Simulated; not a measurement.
# Mg4Sb4Eu2, PBE +U: a self-consistent calculation at fixed positions

Program: an electronic-structure code (development build), plane waves with its own PAW datasets. The cell matches entry 7222675 of the Crystallography Open Database, at 1.017 times its volume per atom.

## Input

Lengths are in Å, energies in eV and positions fractional. Keys for the starting density, mixing and convergence are left out.

```yaml
crystal:
  lattice:
    - [4.72116116, 0.0, 7.76703915]
    - [-2.36058058, 4.08864624, 0.0]
    - [4.72116116, 0.0, -7.76703915]
  atoms:
    - { symbol: Mg, position: [0.48205, 0.6667, 0.85125] }
    - { symbol: Mg, position: [0.98205, 0.6667, 0.35125] }
    - { symbol: Mg, position: [0.01795, 0.3333, 0.64875] }
    - { symbol: Mg, position: [0.51795, 0.3333, 0.14875] }
    - { symbol: Sb, position: [0.2069, 0.3333, 0.4598] }
    - { symbol: Sb, position: [0.7069, 0.3333, 0.9598] }
    - { symbol: Sb, position: [0.2931, 0.6667, 0.0402] }
    - { symbol: Sb, position: [0.7931, 0.6667, 0.5402] }
    - { symbol: Eu, position: [0.0, 0.0, 0.0] }
    - { symbol: Eu, position: [0.5, 0.0, 0.5] }
kpoints:
  mp_grid: { grid: [3, 5, 3], shift: [0.5, 0.5, 0.5] }
magnetization:
  spin_polarized: true
scf:
  occupations: { method: fermi_dirac }
hamiltonian:
  pseudopotentials: { kind: paw }
  xc: pbe
  hubbard:
    projectors: all-electron-ortho-atomic
    sites: [{ species: Eu, l: f, u_eff: 5.2 }]
basis:
  ecutwfc: 420
```

## Result

- Free energy: -51173.2938 eV per cell, -5117.3294 eV per atom (its zero depends on the PAW datasets)
- Energy extrapolated to zero smearing: -51173.2923 eV per cell
- Valence electrons: 134
- k-points at the start of the run: 23
- Spin: collinear
- Total spin moment of the cell: about 14.0 μB

Electrons near each atom are the smooth valence density's integral over a sphere (radii in Å: Mg 1.40, Sb 1.40, Eu 1.40). The spheres may overlap, only waves up to 11 Å⁻¹ are summed, and the values aren't ionic charges. The spin moments are the program's own, from other spheres that don't overlap.

| Atom | Electrons | Spin moment, μB |
|---|---|---|
| Mg 1 | 8.87 | -0.01 |
| Mg 2 | 8.87 | -0.01 |
| Mg 3 | 8.87 | -0.01 |
| Mg 4 | 8.87 | -0.01 |
| Sb 5 | 13.26 | -0.02 |
| Sb 6 | 13.26 | -0.02 |
| Sb 7 | 13.26 | -0.02 |
| Sb 8 | 13.26 | -0.02 |
| Eu 9 | 14.82 | 6.95 |
| Eu 10 | 14.82 | 6.95 |

Long-wave Fourier components of the smooth valence density, as its integral over the cell times exp(-iG·r), in electrons:

| h k l | d, Å | Re | Im |
|---|---|---|---|
| 1 0 -1 | 7.767 | 4.29 | 0.00 |
| 0 1 0 | 4.089 | -13.9 | 0.00 |
| 1 0 1 | 4.089 | -13.9 | 0.00 |
| 1 -1 1 | 4.089 | -13.9 | 0.00 |
| 2 0 -2 | 3.884 | -21.8 | 0.00 |
| 1 1 -1 | 3.618 | 49.6 | 0.00 |
| 1 -1 -1 | 3.618 | 16.9 | 0.00 |
| 0 0 2 | 3.618 | 49.6 | 0.00 |
| 0 1 -2 | 3.618 | 16.9 | 0.00 |
| 2 0 0 | 3.618 | 16.9 | 0.00 |
| 2 -1 0 | 3.618 | 49.6 | 0.00 |
| 2 1 -2 | 2.816 | 59.0 | 0.00 |
| 2 -1 -2 | 2.816 | 13.7 | 0.00 |
| 1 0 -3 | 2.816 | 59.0 | 0.00 |

This state isn't known to be the ground state.
